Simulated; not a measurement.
# Al4N4, r2SCAN: a self-consistent calculation at fixed positions

Program: an electronic-structure code (development build), plane waves with its own PAW datasets. The cell is strained, with displaced atoms. It was generated, and needn't be a real material.

## Input

Lengths are in Å, energies in eV and positions fractional. Keys for the starting density, mixing and convergence are left out.

```yaml
crystal:
  lattice:
    - [4.599039, 2.566289, 0.060482]
    - [-1.570636, 2.631455, 0.018634]
    - [1.548368, 2.653733, 5.057596]
  atoms:
    - { symbol: Al, position: [0.168878, 0.476877, 0.993058] }
    - { symbol: Al, position: [0.69562, 0.005027, 0.991658] }
    - { symbol: Al, position: [0.104631, 0.746858, 0.484415] }
    - { symbol: Al, position: [0.567763, 0.252709, 0.500728] }
    - { symbol: "N", position: [0.489008, 0.79988, 0.387346] }
    - { symbol: "N", position: [0.959197, 0.314986, 0.382217] }
    - { symbol: "N", position: [0.403515, 0.067219, 0.886825] }
    - { symbol: "N", position: [0.903177, 0.557261, 0.876016] }
kpoints:
  mp_grid: { grid: [4, 6, 4], shift: [0.0, 0.5, 0.5] }
magnetization:
  spin_polarized: false
scf:
  occupations: { method: fermi_dirac }
  lower_state_search: "off"
hamiltonian:
  pseudopotentials: { kind: paw }
  xc: r2scan
basis:
  ecutwfc: 500
```

## Result

- Free energy: -3713.0745 eV per cell, -464.1343 eV per atom (its zero depends on the PAW datasets)
- Energy extrapolated to zero smearing: -3713.0745 eV per cell
- Valence electrons: 32
- k-points at the start of the run: 48
- Spin: not polarised

Electrons near each atom are the smooth valence density's integral over a sphere (radii in Å: Al 1.40, N 1.02). The spheres may overlap, only waves up to 11 Å⁻¹ are summed, and the values aren't ionic charges.

| Atom | Electrons |
|---|---|
| Al 1 | 3.61 |
| Al 2 | 3.61 |
| Al 3 | 3.40 |
| Al 4 | 3.92 |
| N 5 | 5.31 |
| N 6 | 5.20 |
| N 7 | 5.21 |
| N 8 | 5.30 |

Long-wave Fourier components of the smooth valence density, as its integral over the cell times exp(-iG·r), in electrons:

| h k l | d, Å | Re | Im |
|---|---|---|---|
| 0 0 1 | 5.017 | -0.13 | 0.15 |
| 1 0 1 | 4.706 | 0.72 | -0.38 |
| 1 0 0 | 4.617 | -0.08 | 0.67 |
| 0 1 1 | 2.940 | 0.43 | -0.47 |
| 0 1 0 | 2.919 | -0.47 | -0.14 |
| 1 0 2 | 2.853 | -1.25 | -0.25 |
| 1 0 -1 | 2.794 | -0.13 | -0.57 |
| 1 -1 0 | 2.682 | -7.37 | 0.15 |
| 2 0 1 | 2.632 | -6.17 | 0.52 |
| 1 1 1 | 2.614 | -7.35 | 0.28 |
| 0 0 2 | 2.508 | 1.97 | 12.3 |
| 1 -1 1 | 2.366 | 6.31 | -7.08 |
| 1 -1 -1 | 2.364 | -6.56 | -6.65 |
| 2 0 2 | 2.353 | -6.22 | 7.49 |

This state isn't known to be the ground state.
